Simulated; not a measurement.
# Sn4Ba4Ga4H4, PBE: a self-consistent calculation at fixed positions

Program: an electronic-structure code (development build), plane waves with its own PAW datasets. The cell is a slab in vacuum. It was generated, and needn't be a real material.

## Input

Lengths are in Å, energies in eV and positions fractional. Keys for the starting density, mixing and convergence are left out.

```yaml
crystal:
  lattice:
    - [5.428232, 0.0, 0.0]
    - [0.244772, 4.520289, 0.0]
    - [0.0, 0.0, 22.772897]
  atoms:
    - { symbol: Sn, position: [0.454856, 0.071375, 0.08029] }
    - { symbol: Sn, position: [0.481276, 0.587528, 0.246917] }
    - { symbol: Sn, position: [0.49926, 0.070617, 0.413205] }
    - { symbol: Sn, position: [0.516048, 0.586436, 0.573505] }
    - { symbol: Ba, position: [0.004221, 0.579114, 0.13994] }
    - { symbol: Ba, position: [0.040012, 0.082157, 0.299997] }
    - { symbol: Ba, position: [0.0533, 0.579842, 0.464555] }
    - { symbol: Ba, position: [0.079476, 0.065844, 0.629724] }
    - { symbol: Ga, position: [0.550567, 0.572741, 0.029639] }
    - { symbol: Ga, position: [0.570548, 0.061816, 0.190413] }
    - { symbol: Ga, position: [0.590981, 0.579714, 0.355494] }
    - { symbol: Ga, position: [0.61707, 0.07081, 0.519253] }
    - { symbol: H, position: [0.883215, 0.588005, 0.02633] }
    - { symbol: H, position: [0.898504, 0.085315, 0.192521] }
    - { symbol: H, position: [0.921341, 0.590519, 0.356174] }
    - { symbol: H, position: [0.939797, 0.076769, 0.519046] }
kpoints:
  mp_grid: { grid: [4, 4, 1], shift: [0.0, 0.0, 0.0] }
magnetization:
  spin_polarized: false
scf:
  occupations: { method: fermi_dirac }
  lower_state_search: "off"
hamiltonian:
  pseudopotentials: { kind: paw }
  xc: pbe
basis:
  ecutwfc: 420
```

## Result

- Free energy: -63095.0217 eV per cell, -3943.4389 eV per atom (its zero depends on the PAW datasets)
- Energy extrapolated to zero smearing: -63094.9641 eV per cell
- Valence electrons: 152
- k-points at the start of the run: 10
- Spin: not polarised

Electrons near each atom are the smooth valence density's integral over a sphere (radii in Å: Sn 1.40, Ba 1.40, Ga 1.40, H 0.66). The spheres may overlap, only waves up to 11 Å⁻¹ are summed, and the values aren't ionic charges.

| Atom | Electrons |
|---|---|
| Sn 1 | 12.42 |
| Sn 2 | 12.48 |
| Sn 3 | 12.47 |
| Sn 4 | 12.37 |
| Ba 5 | 7.38 |
| Ba 6 | 7.39 |
| Ba 7 | 7.39 |
| Ba 8 | 7.34 |
| Ga 9 | 11.95 |
| Ga 10 | 12.17 |
| Ga 11 | 12.17 |
| Ga 12 | 12.23 |
| H 13 | 0.61 |
| H 14 | 0.67 |
| H 15 | 0.66 |
| H 16 | 0.67 |

Long-wave Fourier components of the smooth valence density, as the integral over the cell of the density times exp(-iG·r), in electrons:

| h k l | d, Å | Re | Im |
|---|---|---|---|
| 0 0 1 | 22.773 | -28.5 | -58.2 |
| 0 0 2 | 11.386 | 19.4 | -23.7 |
| 0 0 3 | 7.591 | -3.16 | -0.81 |
| 0 0 4 | 5.693 | -0.24 | -17.0 |
| 1 0 0 | 5.420 | -56.1 | 13.3 |
| 1 0 1 | 5.273 | 8.54 | 20.6 |
| 1 0 -1 | 5.273 | -4.54 | -30.6 |
| 1 0 2 | 4.894 | -17.2 | 12.2 |
| 1 0 -2 | 4.894 | -12.4 | -0.74 |
| 0 0 5 | 4.555 | 13.5 | -5.69 |
| 0 1 0 | 4.520 | 1.68 | 3.64 |
| 0 1 1 | 4.434 | -3.63 | 1.95 |
| 0 1 -1 | 4.434 | -7.47 | 0.92 |
| 1 0 3 | 4.411 | -2.26 | -2.16 |

This state isn't known to be the ground state.
